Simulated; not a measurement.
# Yb4Ir8, PBE: a self-consistent calculation at fixed positions

Program: an electronic-structure code (development build), plane waves with its own PAW datasets. The cell is strained, with displaced atoms. It was generated, and needn't be a real material.

## Input

Lengths are in Å, energies in eV and positions fractional. Keys for the starting density, mixing and convergence are left out.

```yaml
crystal:
  lattice:
    - [-7.407343, 3.708593, 3.955857]
    - [3.677641, 0.124478, 3.779317]
    - [3.754787, 3.763492, 0.047332]
  atoms:
    - { symbol: Yb, position: [0.000484, 0.038489, 0.973702] }
    - { symbol: Yb, position: [0.48408, 0.471281, 0.533298] }
    - { symbol: Yb, position: [0.121854, 0.346519, 0.371088] }
    - { symbol: Yb, position: [0.626324, 0.897988, 0.883933] }
    - { symbol: Ir, position: [0.32772, 0.944494, 0.935868] }
    - { symbol: Ir, position: [0.811102, 0.442213, 0.465692] }
    - { symbol: Ir, position: [0.057682, 0.665238, 0.695293] }
    - { symbol: Ir, position: [0.554175, 0.186704, 0.17751] }
    - { symbol: Ir, position: [0.304946, 0.96516, 0.402661] }
    - { symbol: Ir, position: [0.824268, 0.416675, 0.957113] }
    - { symbol: Ir, position: [0.306196, 0.42208, 0.9442] }
    - { symbol: Ir, position: [0.815626, 0.983488, 0.409144] }
kpoints:
  mp_grid: { grid: [2, 4, 4], shift: [0.0, 0.0, 0.5] }
magnetization:
  spin_polarized: false
scf:
  occupations: { method: fermi_dirac }
  lower_state_search: "off"
hamiltonian:
  pseudopotentials: { kind: paw }
  xc: pbe
basis:
  ecutwfc: 420
```

## Result

- Free energy: -150668.2200 eV per cell, -12555.6850 eV per atom (its zero depends on the PAW datasets)
- Energy extrapolated to zero smearing: -150667.8726 eV per cell
- Valence electrons: 232
- k-points at the start of the run: 16
- Spin: not polarised

Electrons near each atom are the smooth valence density's integral over a sphere (radii in Å: Yb 1.40, Ir 1.40). The spheres may overlap, only waves up to 11 Å⁻¹ are summed, and the values aren't ionic charges.

| Atom | Electrons |
|---|---|
| Yb 1 | 22.25 |
| Yb 2 | 22.21 |
| Yb 3 | 22.23 |
| Yb 4 | 22.16 |
| Ir 5 | 16.21 |
| Ir 6 | 16.18 |
| Ir 7 | 16.18 |
| Ir 8 | 16.23 |
| Ir 9 | 16.26 |
| Ir 10 | 16.36 |
| Ir 11 | 16.35 |
| Ir 12 | 16.31 |

Long-wave Fourier components of the smooth valence density, as its integral over the cell times exp(-iG·r), in electrons:

| h k l | d, Å | Re | Im |
|---|---|---|---|
| 1 0 0 | 8.747 | 1.58 | -2.64 |
| 1 -1 -1 | 4.510 | -6.07 | 7.41 |
| 0 1 0 | 4.487 | 5.76 | -22.4 |
| 0 0 1 | 4.477 | 5.10 | 2.50 |
| 0 1 1 | 4.396 | 5.78 | -4.31 |
| 2 0 0 | 4.374 | 5.92 | 4.45 |
| 1 0 -1 | 4.324 | 2.00 | 3.88 |
| 1 -1 0 | 4.205 | 0.00 | 7.63 |
| 1 1 0 | 3.809 | -4.20 | -0.89 |
| 1 0 1 | 3.715 | -3.41 | 0.97 |
| 2 -1 -1 | 3.709 | -0.92 | 4.92 |
| 1 1 1 | 3.525 | -8.80 | 1.23 |
| 2 0 -1 | 3.466 | 1.41 | -11.1 |
| 2 -1 0 | 3.341 | -4.05 | -0.71 |

This state isn't known to be the ground state.
